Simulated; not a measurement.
# Na2TeC2, r2SCAN with spin-orbit coupling: a self-consistent calculation at fixed positions

Program: an electronic-structure code (development build), plane waves with its own PAW datasets. The cell is strained, with displaced atoms. It was generated, and needn't be a real material.

## Input

Lengths are in Å, energies in eV and positions fractional. Keys for the starting density, mixing and convergence are left out.

```yaml
crystal:
  lattice:
    - [-3.016777, 3.103308, 3.014174]
    - [2.997028, -2.848309, 2.739487]
    - [3.027188, 2.858719, -2.759232]
  atoms:
    - { symbol: Na, position: [0.742803, 0.236196, 0.496395] }
    - { symbol: Na, position: [0.237271, 0.721512, 0.504816] }
    - { symbol: Te, position: [0.518862, 0.518945, 0.015604] }
    - { symbol: C, position: [0.922101, 0.922528, 0.029571] }
    - { symbol: C, position: [0.112551, 0.118542, 0.013454] }
kpoints:
  mp_grid: { grid: [4, 4, 4], shift: [0.0, 0.5, 0.0] }
magnetization:
  noncollinear: true
  spin_orbit: true
scf:
  occupations: { method: fermi_dirac }
hamiltonian:
  pseudopotentials: { kind: paw_fr }
  xc: r2scan
basis:
  ecutwfc: 500
```

## Result

- Free energy: -10462.1137 eV per cell, -2092.4227 eV per atom (its zero depends on the PAW datasets)
- Energy extrapolated to zero smearing: -10462.1137 eV per cell
- Valence electrons: 42
- k-points at the start of the run: 32
- Spin: spinor wavefunctions, with every site's spin moment under 0.01 μB

Electrons near each atom are the smooth valence density's integral over a sphere (radii in Å: Na 1.40, Te 1.40, C 1.06). The spheres may overlap, only waves up to 11 Å⁻¹ are summed, and the values aren't ionic charges.

| Atom | Electrons |
|---|---|
| Na 1 | 8.17 |
| Na 2 | 8.18 |
| Te 3 | 14.18 |
| C 4 | 4.49 |
| C 5 | 4.49 |

Long-wave Fourier components of the smooth valence density, as its integral over the cell times exp(-iG·r), in electrons:

| h k l | d, Å | Re | Im |
|---|---|---|---|
| 1 0 0 | 4.320 | -6.59 | 0.88 |
| 0 0 1 | 4.240 | 3.32 | -1.98 |
| 1 -1 0 | 4.223 | 3.45 | 1.18 |
| 1 0 -1 | 4.169 | -7.59 | 0.32 |
| 0 1 0 | 4.140 | -7.42 | 0.66 |
| 0 1 -1 | 3.960 | -5.74 | 0.41 |
| 1 -1 -1 | 3.012 | 27.2 | 0.76 |
| 1 -1 1 | 2.972 | 26.9 | -2.40 |
| 1 1 -1 | 2.869 | -2.09 | -4.04 |
| 1 0 1 | 2.493 | -4.29 | 0.89 |
| 2 -1 0 | 2.493 | -4.37 | 0.62 |
| 2 -1 -1 | 2.474 | -4.46 | 0.29 |
| 0 1 1 | 2.468 | -4.18 | 0.86 |
| 2 0 -1 | 2.450 | 21.0 | 0.39 |

This state isn't known to be the ground state.
